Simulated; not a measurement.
# P2Co2Nb8, r2SCAN: a self-consistent calculation at fixed positions

Program: an electronic-structure code (development build), plane waves with its own PAW datasets. The cell is strained, with displaced atoms. It was generated, and needn't be a real material.

## Input

Lengths are in Å, energies in eV and positions fractional. Keys for the starting density, mixing and convergence are left out.

```yaml
crystal:
  lattice:
    - [6.065029, -0.00122, 0.042526]
    - [-0.00122, 6.196647, 0.010106]
    - [0.034727, 0.008252, 5.137828]
  atoms:
    - { symbol: P, position: [0.523015, 0.513709, 0.210309] }
    - { symbol: P, position: [0.513162, 0.472337, 0.77012] }
    - { symbol: Co, position: [0.011643, 0.035048, 0.242227] }
    - { symbol: Co, position: [0.032662, 0.028225, 0.757798] }
    - { symbol: Nb, position: [0.145306, 0.657165, 0.983647] }
    - { symbol: Nb, position: [0.337756, 0.192496, 0.000338] }
    - { symbol: Nb, position: [0.814623, 0.330709, 0.028154] }
    - { symbol: Nb, position: [0.645534, 0.839712, 0.008405] }
    - { symbol: Nb, position: [0.152737, 0.328364, 0.529717] }
    - { symbol: Nb, position: [0.325812, 0.808025, 0.504701] }
    - { symbol: Nb, position: [0.836575, 0.63792, 0.480953] }
    - { symbol: Nb, position: [0.647768, 0.123436, 0.539225] }
kpoints:
  mp_grid: { grid: [3, 3, 4], shift: [0.0, 0.0, 0.0] }
magnetization:
  spin_polarized: false
scf:
  occupations: { method: fermi_dirac }
  lower_state_search: "off"
hamiltonian:
  pseudopotentials: { kind: paw }
  xc: r2scan
basis:
  ecutwfc: 500
```

## Result

- Free energy: -48292.9466 eV per cell, -4024.4122 eV per atom (its zero depends on the PAW datasets)
- Energy extrapolated to zero smearing: -48292.7630 eV per cell
- Valence electrons: 148
- k-points at the start of the run: 19
- Spin: not polarised

Electrons near each atom are the smooth valence density's integral over a sphere (radii in Å: P 1.39, Co 1.39, Nb 1.40). The spheres may overlap, only waves up to 11 Å⁻¹ are summed, and the values aren't ionic charges.

| Atom | Electrons |
|---|---|
| P 1 | 5.47 |
| P 2 | 5.37 |
| Co 3 | 17.11 |
| Co 4 | 17.25 |
| Nb 5 | 11.30 |
| Nb 6 | 11.66 |
| Nb 7 | 11.68 |
| Nb 8 | 11.36 |
| Nb 9 | 11.50 |
| Nb 10 | 11.36 |
| Nb 11 | 11.34 |
| Nb 12 | 11.31 |

Long-wave Fourier components of the smooth valence density, as its integral over the cell times exp(-iG·r), in electrons:

| h k l | d, Å | Re | Im |
|---|---|---|---|
| 0 1 0 | 6.197 | 21.0 | -6.74 |
| 1 0 0 | 6.065 | 22.3 | -3.26 |
| 0 0 1 | 5.137 | 3.22 | 2.24 |
| 1 -1 0 | 4.335 | 14.1 | 2.43 |
| 1 1 0 | 4.333 | 12.8 | -8.12 |
| 0 1 1 | 3.961 | 1.50 | -1.07 |
| 0 1 -1 | 3.949 | -2.29 | -4.33 |
| 1 0 1 | 3.947 | 4.04 | -0.08 |
| 1 0 -1 | 3.894 | -6.48 | 2.15 |
| 1 1 1 | 3.332 | -0.24 | 1.34 |
| 1 -1 1 | 3.326 | 4.05 | -2.98 |
| 1 -1 -1 | 3.301 | 2.83 | -0.57 |
| 1 1 -1 | 3.293 | 5.89 | 2.44 |
| 0 2 0 | 3.098 | 2.38 | -11.8 |

This state isn't known to be the ground state.
